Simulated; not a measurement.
# S2TbBa, HSE06: a self-consistent calculation at fixed positions

Program: an electronic-structure code (development build), plane waves with its own PAW datasets. The cell is a known structure type with other elements put in, at an estimated volume. It was generated, and needn't be a real material.

## Input

Lengths are in Å, energies in eV and positions fractional. Keys for the starting density, mixing and convergence are left out.

```yaml
crystal:
  lattice:
    - [2.008334, 3.478534, 0.0]
    - [-2.008334, 3.478534, 0.0]
    - [0.0, -2.319023, 7.202015]
  symmetry: { detect: false, time_reversal: true }
  atoms:
    - { symbol: S, position: [0.23501, 0.23501, 0.70503] }
    - { symbol: S, position: [0.76499, 0.76499, 0.29497] }
    - { symbol: Tb, position: [0.5, 0.5, 0.5], spin: 6.0 }
    - { symbol: Ba, position: [0.0, 0.0, 0.0] }
kpoints:
  mp_grid: { grid: [3, 3, 2], shift: [0, 0, 0] }
magnetization:
  spin_polarized: true
scf:
  occupations: { method: cold, width: 0.0386 }
hamiltonian:
  pseudopotentials: { kind: paw }
  xc: hse06
basis:
  ecutwfc: 420
```

## Result

The hybrid ran on the mesh above. Its free energy and density were then corrected to a 5×5×3 mesh, by adding the change that a PBE run showed between the two meshes.

- Free energy: -17713.7632 eV per cell, -4428.4408 eV per atom (its zero depends on the PAW datasets)
- Valence electrons: 41
- k-points at the start of the run: 10
- Spin: collinear
- Total spin moment of the cell: about 5.7 μB

Electrons near each atom are the smooth valence density's integral over a sphere (radii in Å: S 1.32, Tb 1.40, Ba 1.40). The spheres may overlap, only waves up to 11 Å⁻¹ are summed, and the values aren't ionic charges. The spin moments are the program's own, from other spheres that don't overlap.

| Atom | Electrons | Spin moment, μB |
|---|---|---|
| S 1 | 5.47 | -0.02 |
| S 2 | 5.47 | -0.02 |
| Tb 3 | 16.72 | 6.03 |
| Ba 4 | 7.42 | 0.00 |

Long-wave Fourier components of the smooth valence density, as its integral over the cell times exp(-iG·r), in electrons:

| h k l | d, Å | Re | Im |
|---|---|---|---|
| 0 0 1 | 7.202 | -11.9 | 0.00 |
| 0 0 2 | 3.601 | 11.6 | 0.00 |
| 0 1 0 | 3.434 | -7.73 | 0.00 |
| 1 0 0 | 3.434 | -7.74 | 0.00 |
| 1 1 -1 | 3.434 | -7.73 | 0.00 |
| 0 1 -1 | 3.311 | 10.2 | 0.00 |
| 1 0 -1 | 3.311 | 10.2 | 0.00 |
| 1 1 0 | 3.311 | 10.2 | 0.00 |
| 0 1 1 | 2.925 | 19.3 | 0.00 |
| 1 0 1 | 2.925 | 19.3 | 0.00 |
| 1 1 -2 | 2.925 | 19.3 | 0.00 |
| 0 1 -2 | 2.710 | -5.82 | 0.00 |
| 1 0 -2 | 2.710 | -5.84 | 0.00 |
| 1 1 1 | 2.710 | -5.83 | 0.00 |

This state isn't known to be the ground state. A hybrid can settle in a wrong state on a partly filled d or f shell, so these values are doubtful.
